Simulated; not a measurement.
# YbCu4Ga7Si, PBE: a self-consistent calculation at fixed positions

Program: an electronic-structure code (development build), plane waves with its own PAW datasets. The cell is a crystal's, with a point defect. It was generated, and needn't be a real material.

## Input

Lengths are in Å, energies in eV and positions fractional. Keys for the starting density, mixing and convergence are left out.

```yaml
crystal:
  lattice:
    - [-0.068082, 0.073562, 4.966183]
    - [3.988817, -4.081758, 2.364201]
    - [4.223697, 4.248555, -2.478492]
  atoms:
    - { symbol: Yb, position: [0.015801, 0.973151, 0.987719] }
    - { symbol: Cu, position: [0.478249, 0.023269, 0.518827] }
    - { symbol: Cu, position: [0.513213, 0.473487, 0.982545] }
    - { symbol: Cu, position: [0.991727, 0.006273, 0.484104] }
    - { symbol: Cu, position: [0.013842, 0.483807, 0.003267] }
    - { symbol: Ga, position: [0.017206, 0.331847, 0.345132] }
    - { symbol: Ga, position: [0.381798, 0.695197, 0.358007] }
    - { symbol: Ga, position: [0.985361, 0.627728, 0.642475] }
    - { symbol: Ga, position: [0.644681, 0.377865, 0.679523] }
    - { symbol: Ga, position: [0.479419, 0.79956, 0.794771] }
    - { symbol: Ga, position: [0.286087, 0.212246, 0.7759] }
    - { symbol: Si, position: [0.534899, 0.232946, 0.208802] }
    - { symbol: Ga, position: [0.72482, 0.799273, 0.205717] }
kpoints:
  mp_grid: { grid: [4, 3, 3], shift: [0.5, 0.5, 0.0] }
magnetization:
  spin_polarized: false
scf:
  occupations: { method: fermi_dirac }
  lower_state_search: "off"
hamiltonian:
  pseudopotentials: { kind: paw }
  xc: pbe
basis:
  ecutwfc: 420
```

## Result

- Free energy: -67410.7387 eV per cell, -5185.4414 eV per atom (its zero depends on the PAW datasets)
- Energy extrapolated to zero smearing: -67410.6722 eV per cell
- Valence electrons: 195
- k-points at the start of the run: 18
- Spin: not polarised

Electrons near each atom are the smooth valence density's integral over a sphere (radii in Å: Yb 1.40, Cu 1.40, Ga 1.40, Si 1.40). The spheres may overlap, only waves up to 11 Å⁻¹ are summed, and the values aren't ionic charges.

| Atom | Electrons |
|---|---|
| Yb 1 | 22.31 |
| Cu 2 | 19.26 |
| Cu 3 | 19.38 |
| Cu 4 | 19.18 |
| Cu 5 | 19.10 |
| Ga 6 | 12.49 |
| Ga 7 | 12.41 |
| Ga 8 | 12.38 |
| Ga 9 | 12.52 |
| Ga 10 | 12.63 |
| Ga 11 | 12.84 |
| Si 12 | 3.69 |
| Ga 13 | 12.53 |

Long-wave Fourier components of the smooth valence density, as its integral over the cell times exp(-iG·r), in electrons:

| h k l | d, Å | Re | Im |
|---|---|---|---|
| 0 0 1 | 5.992 | 4.41 | 13.1 |
| 0 1 0 | 5.752 | 5.24 | 4.71 |
| 1 0 0 | 4.330 | 9.64 | -3.14 |
| 1 0 -1 | 4.301 | 2.54 | 14.7 |
| 1 1 -1 | 4.217 | 13.7 | 5.83 |
| 0 1 -1 | 4.198 | -39.7 | 5.55 |
| 1 1 0 | 4.194 | 2.19 | -12.1 |
| 0 1 1 | 4.103 | -21.2 | -0.36 |
| 1 0 1 | 3.038 | 15.0 | -11.2 |
| 1 -1 0 | 3.012 | 14.4 | -0.18 |
| 1 0 -2 | 3.009 | 7.17 | -2.62 |
| 1 1 -2 | 2.997 | 8.03 | -5.13 |
| 0 0 2 | 2.996 | 35.5 | 8.45 |
| 1 -1 -1 | 2.984 | -2.09 | 1.17 |

This state isn't known to be the ground state.
